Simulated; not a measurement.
# W2V6, PBEsol with spin-orbit coupling: a self-consistent calculation at fixed positions

Program: an electronic-structure code (development build), plane waves with its own PAW datasets. The cell is a known structure type with other elements put in, at an estimated volume. It was generated, and needn't be a real material.

## Input

Lengths are in Å, energies in eV and positions fractional. Keys for the starting density, mixing and convergence are left out.

```yaml
crystal:
  lattice:
    - [5.50525, 0.0, 0.0]
    - [-2.752625, 4.76769, 0.0]
    - [0.0, 0.0, 4.391681]
  atoms:
    - { symbol: W, position: [0.3333, 0.6667, 0.25], spin: 1, spin_axis: [0.0, 0.0, 1.0] }
    - { symbol: W, position: [0.6666, 0.3333, 0.75], spin: 1, spin_axis: [0.0, 0.0, 1.0] }
    - { symbol: V, position: [0.833, 0.666, 0.25], spin: 2, spin_axis: [0.0, 0.0, 1.0] }
    - { symbol: V, position: [0.167, 0.833, 0.75], spin: 2, spin_axis: [0.0, 0.0, 1.0] }
    - { symbol: V, position: [0.334, 0.167, 0.25], spin: 2, spin_axis: [0.0, 0.0, 1.0] }
    - { symbol: V, position: [0.167, 0.334, 0.75], spin: 2, spin_axis: [0.0, 0.0, 1.0] }
    - { symbol: V, position: [0.833, 0.167, 0.25], spin: 2, spin_axis: [0.0, 0.0, 1.0] }
    - { symbol: V, position: [0.666, 0.833, 0.75], spin: 2, spin_axis: [0.0, 0.0, 1.0] }
kpoints:
  mp_grid: { grid: [4, 4, 4], shift: [0.0, 0.0, 0.5] }
magnetization:
  noncollinear: true
  spin_orbit: true
scf:
  occupations: { method: fermi_dirac }
hamiltonian:
  pseudopotentials: { kind: paw_fr }
  xc: pbesol
basis:
  ecutwfc: 420
```

## Result

- Free energy: -37870.8329 eV per cell, -4733.8541 eV per atom (its zero depends on the PAW datasets)
- Energy extrapolated to zero smearing: -37870.5932 eV per cell
- Valence electrons: 106
- k-points at the start of the run: 20
- Spin: spinor wavefunctions, with every site's spin moment under 0.01 μB

Electrons near each atom are the smooth valence density's integral over a sphere (radii in Å: W 1.40, V 1.40). The spheres may overlap, only waves up to 11 Å⁻¹ are summed, and the values aren't ionic charges.

| Atom | Electrons |
|---|---|
| W 1 | 12.63 |
| W 2 | 12.63 |
| V 3 | 12.47 |
| V 4 | 12.47 |
| V 5 | 12.47 |
| V 6 | 12.47 |
| V 7 | 12.47 |
| V 8 | 12.47 |

Long-wave Fourier components of the smooth valence density, as its integral over the cell times exp(-iG·r), in electrons:

| h k l | d, Å | Re | Im |
|---|---|---|---|
| 0 1 0 | 4.768 | -0.12 | 0.00 |
| 1 0 0 | 4.768 | -0.13 | 0.00 |
| 1 -1 0 | 4.768 | -0.13 | 0.00 |
| 0 1 1 | 3.230 | -1.52 | 0.00 |
| 0 1 -1 | 3.230 | 1.52 | 0.00 |
| 1 0 1 | 3.230 | 1.52 | 0.00 |
| 1 0 -1 | 3.230 | -1.52 | 0.00 |
| 1 -1 1 | 3.230 | -1.52 | 0.00 |
| 1 -1 -1 | 3.230 | 1.52 | 0.00 |
| 1 1 0 | 2.753 | -2.39 | 0.00 |
| 1 -2 0 | 2.753 | -2.39 | 0.00 |
| 2 -1 0 | 2.753 | -2.39 | 0.01 |
| 0 2 0 | 2.384 | -26.0 | 0.00 |
| 2 0 0 | 2.384 | -26.0 | 0.00 |

This state isn't known to be the ground state.
